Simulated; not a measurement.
# Cs2Er2Au2Te6, PBE: a self-consistent calculation at fixed positions

Program: an electronic-structure code (development build), plane waves with its own PAW datasets. The cell is a known structure type with other elements put in, then strained and with its atoms displaced. It was generated, and needn't be a real material.

## Input

Lengths are in Å, energies in eV and positions fractional. Keys for the starting density, mixing and convergence are left out.

```yaml
crystal:
  lattice:
    - [4.244869, -0.011452, -0.006828]
    - [2.144372, -8.216851, 0.003494]
    - [0.01806, 0.009538, -11.324027]
  atoms:
    - { symbol: Cs, position: [0.781599, 0.494716, 0.752477] }
    - { symbol: Cs, position: [0.220008, 0.508681, 0.250022] }
    - { symbol: Er, position: [0.009779, 0.990116, 0.995375] }
    - { symbol: Er, position: [0.021796, 0.981051, 0.487136] }
    - { symbol: Au, position: [0.472525, 0.094408, 0.751257] }
    - { symbol: Au, position: [0.495904, 0.92132, 0.244717] }
    - { symbol: Te, position: [0.374887, 0.250999, 0.963522] }
    - { symbol: Te, position: [0.582377, 0.752523, 0.442859] }
    - { symbol: Te, position: [0.618137, 0.751671, 0.0449] }
    - { symbol: Te, position: [0.364955, 0.234476, 0.552062] }
    - { symbol: Te, position: [0.058905, 0.867689, 0.750576] }
    - { symbol: Te, position: [0.961636, 0.118687, 0.244415] }
kpoints:
  mp_grid: { grid: [5, 3, 2], shift: [0.5, 0.5, 0.5] }
magnetization:
  spin_polarized: false
scf:
  occupations: { method: fermi_dirac }
  lower_state_search: "off"
hamiltonian:
  pseudopotentials: { kind: paw }
  xc: pbe
basis:
  ecutwfc: 420
```

## Result

- Free energy: -103701.3516 eV per cell, -8641.7793 eV per atom (its zero depends on the PAW datasets)
- Energy extrapolated to zero smearing: -103700.7733 eV per cell
- Valence electrons: 196
- k-points at the start of the run: 15
- Spin: not polarised

Electrons near each atom are the smooth valence density's integral over a sphere (radii in Å: Cs 1.40, Er 1.40, Au 1.40, Te 1.40). The spheres may overlap, only waves up to 11 Å⁻¹ are summed, and the values aren't ionic charges.

| Atom | Electrons |
|---|---|
| Cs 1 | 6.70 |
| Cs 2 | 6.70 |
| Er 3 | 20.06 |
| Er 4 | 20.09 |
| Au 5 | 17.92 |
| Au 6 | 18.04 |
| Te 7 | 14.16 |
| Te 8 | 14.28 |
| Te 9 | 14.22 |
| Te 10 | 14.22 |
| Te 11 | 14.16 |
| Te 12 | 14.28 |

Long-wave Fourier components of the smooth valence density, as its integral over the cell times exp(-iG·r), in electrons:

| h k l | d, Å | Re | Im |
|---|---|---|---|
| 0 0 1 | 11.324 | 2.32 | -2.30 |
| 0 1 0 | 8.211 | 78.4 | 3.32 |
| 0 1 -1 | 6.653 | -15.5 | 1.09 |
| 0 1 1 | 6.642 | 14.7 | -3.74 |
| 0 0 2 | 5.662 | 10.1 | 2.14 |
| 0 1 -2 | 4.665 | 7.79 | 0.79 |
| 0 1 2 | 4.657 | -0.32 | 4.30 |
| 1 1 0 | 4.115 | -4.02 | -5.53 |
| 0 2 0 | 4.106 | 9.43 | 3.10 |
| 1 0 0 | 4.104 | -5.47 | -11.1 |
| 1 1 1 | 3.871 | -25.3 | 0.67 |
| 1 1 -1 | 3.864 | 22.9 | 4.67 |
| 1 0 1 | 3.863 | 9.14 | 4.26 |
| 0 2 -1 | 3.862 | -2.35 | 4.42 |

This state isn't known to be the ground state.
